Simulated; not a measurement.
# Gd2S4Li2, r2SCAN: a self-consistent calculation at fixed positions

Program: an electronic-structure code (development build), plane waves with its own PAW datasets. The cell is a known structure type with other elements put in, at an estimated volume. It was generated, and needn't be a real material.

## Input

Lengths are in Å, energies in eV and positions fractional. Keys for the starting density, mixing and convergence are left out.

```yaml
crystal:
  lattice:
    - [3.91438529, 0.0, 0.0]
    - [-3.91438529, 6.77992207, 0.0]
    - [0.0, -2.25997032, 6.47950004]
  atoms:
    - { symbol: Gd, position: [0.0, 0.0, 0.0], spin: 7.0 }
    - { symbol: Gd, position: [0.0, 0.5, 0.0], spin: -7.0 }
    - { symbol: S, position: [0.259, 0.259, 0.777], spin: 0.0 }
    - { symbol: S, position: [0.259, 0.759, 0.777], spin: 0.0 }
    - { symbol: S, position: [0.741, 0.241, 0.223], spin: 0.0 }
    - { symbol: S, position: [0.741, 0.741, 0.223], spin: 0.0 }
    - { symbol: Li, position: [0.5, 0.0, 0.5], spin: 0.0 }
    - { symbol: Li, position: [0.5, 0.5, 0.5], spin: 0.0 }
kpoints:
  mp_grid: { grid: [5, 3, 3], shift: [0.0, 0.0, 0.5] }
magnetization:
  spin_polarized: true
scf:
  occupations: { method: fermi_dirac }
hamiltonian:
  pseudopotentials: { kind: paw }
  xc: r2scan
basis:
  ecutwfc: 500
```

## Result

- Free energy: -22742.0825 eV per cell, -2842.7603 eV per atom (its zero depends on the PAW datasets)
- Energy extrapolated to zero smearing: -22742.0825 eV per cell
- Valence electrons: 66
- k-points at the start of the run: 23
- Spin: collinear
- Total spin moment of the cell: about 0.0 μB

Electrons near each atom are the smooth valence density's integral over a sphere (radii in Å: Gd 1.40, S 1.32, Li 1.40). The spheres may overlap, only waves up to 11 Å⁻¹ are summed, and the values aren't ionic charges. The spin moments are the program's own, from other spheres that don't overlap.

| Atom | Electrons | Spin moment, μB |
|---|---|---|
| Gd 1 | 15.77 | 6.94 |
| Gd 2 | 15.77 | -6.94 |
| S 3 | 5.47 | 0.01 |
| S 4 | 5.47 | -0.01 |
| S 5 | 5.47 | -0.01 |
| S 6 | 5.47 | 0.01 |
| Li 7 | 2.34 | 0.00 |
| Li 8 | 2.34 | 0.00 |

Long-wave Fourier components of the smooth valence density, as its integral over the cell times exp(-iG·r), in electrons:

| h k l | d, Å | Re | Im |
|---|---|---|---|
| 0 0 1 | 6.479 | 29.5 | 0.00 |
| 0 2 -1 | 3.340 | 18.1 | 0.00 |
| 1 0 0 | 3.340 | 18.1 | 0.00 |
| 1 -2 0 | 3.340 | 18.1 | 0.00 |
| 0 0 2 | 3.240 | 14.4 | 0.00 |
| 0 2 0 | 3.201 | 13.6 | 0.00 |
| 1 0 -1 | 3.201 | 13.6 | 0.00 |
| 1 -2 1 | 3.201 | 13.6 | 0.00 |
| 0 2 -2 | 2.780 | 32.0 | 0.00 |
| 1 0 1 | 2.780 | 32.0 | 0.00 |
| 1 -2 -1 | 2.780 | 32.0 | 0.00 |
| 0 2 1 | 2.555 | 12.3 | 0.00 |
| 1 0 -2 | 2.555 | 12.3 | 0.00 |
| 1 -2 2 | 2.555 | 12.3 | 0.00 |

This state isn't known to be the ground state.
